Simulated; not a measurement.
# ScSb, r2SCAN: a self-consistent calculation at fixed positions

Program: an electronic-structure code (development build), plane waves with its own PAW datasets. The cell is a known structure type with other elements put in, at an estimated volume. It was generated, and needn't be a real material.

## Input

Lengths are in Å, energies in eV and positions fractional. Keys for the starting density, mixing and convergence are left out.

```yaml
crystal:
  lattice:
    - [0.0, 2.838724, 2.838724]
    - [2.838724, 0.0, 2.838724]
    - [2.838724, 2.838724, 0.0]
  atoms:
    - { symbol: Sc, position: [0.0, 0.0, 0.0] }
    - { symbol: Sb, position: [0.5, 0.5, 0.5] }
kpoints:
  mp_grid: { grid: [6, 6, 6], shift: [0.0, 0.0, 0.0] }
magnetization:
  spin_polarized: false
scf:
  occupations: { method: fermi_dirac }
  lower_state_search: "off"
hamiltonian:
  pseudopotentials: { kind: paw }
  xc: r2scan
basis:
  ecutwfc: 500
```

## Result

- Free energy: -8641.8435 eV per cell, -4320.9218 eV per atom (its zero depends on the PAW datasets)
- Energy extrapolated to zero smearing: -8641.8369 eV per cell
- Valence electrons: 26
- k-points at the start of the run: 16
- Spin: not polarised

Electrons near each atom are the smooth valence density's integral over a sphere (radii in Å: Sc 1.40, Sb 1.40). The spheres may overlap, only waves up to 11 Å⁻¹ are summed, and the values aren't ionic charges.

| Atom | Electrons |
|---|---|
| Sc 1 | 9.60 |
| Sb 2 | 13.44 |

Long-wave Fourier components of the smooth valence density, as its integral over the cell times exp(-iG·r), in electrons:

| h k l | d, Å | Re | Im |
|---|---|---|---|
| 0 0 1 | 3.278 | -2.86 | 0.00 |
| 0 1 0 | 3.278 | -2.86 | 0.00 |
| 1 0 0 | 3.278 | -2.86 | 0.00 |
| 1 1 1 | 3.278 | -2.86 | 0.00 |
| 0 1 1 | 2.839 | 14.5 | 0.00 |
| 1 0 1 | 2.839 | 14.5 | 0.00 |
| 1 1 0 | 2.839 | 14.5 | 0.00 |
| 0 1 -1 | 2.007 | 9.92 | 0.00 |
| 1 0 -1 | 2.007 | 9.92 | 0.00 |
| 1 1 2 | 2.007 | 9.92 | 0.00 |
| 1 2 1 | 2.007 | 9.92 | 0.00 |
| 1 -1 0 | 2.007 | 9.92 | 0.00 |
| 2 1 1 | 2.007 | 9.92 | 0.00 |
| 0 1 2 | 1.712 | -1.51 | 0.00 |

This state isn't known to be the ground state.
